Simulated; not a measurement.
# FeAlAu5, RPBE: a self-consistent calculation at fixed positions

Program: an electronic-structure code (development build), plane waves with its own PAW datasets. The cell is a known structure type with other elements put in, at an estimated volume. It was generated, and needn't be a real material.

## Input

Lengths are in Å, energies in eV and positions fractional. Keys for the starting density, mixing and convergence are left out.

```yaml
crystal:
  lattice:
    - [0.0, 0.0, 4.10795944]
    - [4.28931474, -3.58150191, 2.05397922]
    - [4.28931474, 3.58150191, -2.05397922]
  atoms:
    - { symbol: Fe, position: [0.0, 0.0, 0.0] }
    - { symbol: Al, position: [0.0, 0.5, 0.5] }
    - { symbol: Au, position: [0.0, 0.742, 0.742] }
    - { symbol: Au, position: [0.0, 0.258, 0.258] }
    - { symbol: Au, position: [0.5, 0.5, 0.5] }
    - { symbol: Au, position: [0.709, 0.791, 0.209] }
    - { symbol: Au, position: [0.291, 0.209, 0.791] }
kpoints:
  mp_grid: { grid: [5, 4, 4], shift: [0.0, 0.0, 0.0] }
magnetization:
  spin_polarized: false
scf:
  occupations: { method: methfessel_paxton, width: 0.0391 }
  lower_state_search: "off"
hamiltonian:
  pseudopotentials: { kind: paw }
  xc: rpbe
basis:
  ecutwfc: 420
```

## Result

- Free energy: -70831.2311 eV per cell, -10118.7473 eV per atom (its zero depends on the PAW datasets)
- Energy extrapolated to zero smearing: -70831.2308 eV per cell
- Valence electrons: 114
- k-points at the start of the run: 27
- Spin: not polarised

Electrons near each atom are the smooth valence density's integral over a sphere (radii in Å: Fe 1.40, Al 1.40, Au 1.40). The spheres may overlap, only waves up to 11 Å⁻¹ are summed, and the values aren't ionic charges.

| Atom | Electrons |
|---|---|
| Fe 1 | 16.34 |
| Al 2 | 6.40 |
| Au 3 | 18.16 |
| Au 4 | 18.16 |
| Au 5 | 18.30 |
| Au 6 | 18.10 |
| Au 7 | 18.10 |

Long-wave Fourier components of the smooth valence density, as its integral over the cell times exp(-iG·r), in electrons:

| h k l | d, Å | Re | Im |
|---|---|---|---|
| 0 1 0 | 5.498 | 2.78 | 0.00 |
| 0 0 1 | 5.498 | 2.78 | 0.00 |
| 0 1 1 | 4.289 | 29.6 | 0.00 |
| 1 1 0 | 3.705 | -3.46 | 0.00 |
| 1 0 -1 | 3.705 | -3.46 | 0.00 |
| 0 1 -1 | 3.582 | 30.2 | 0.00 |
| 1 0 0 | 3.563 | 20.0 | 0.00 |
| 1 1 -1 | 3.563 | 20.0 | 0.00 |
| 0 2 0 | 2.749 | -18.2 | 0.00 |
| 0 0 2 | 2.749 | -18.2 | 0.00 |
| 1 1 1 | 2.741 | -26.3 | 0.00 |
| 1 2 0 | 2.741 | -26.2 | 0.00 |
| 1 -1 -1 | 2.741 | -26.3 | 0.00 |
| 1 0 -2 | 2.741 | -26.2 | 0.00 |

This state isn't known to be the ground state.
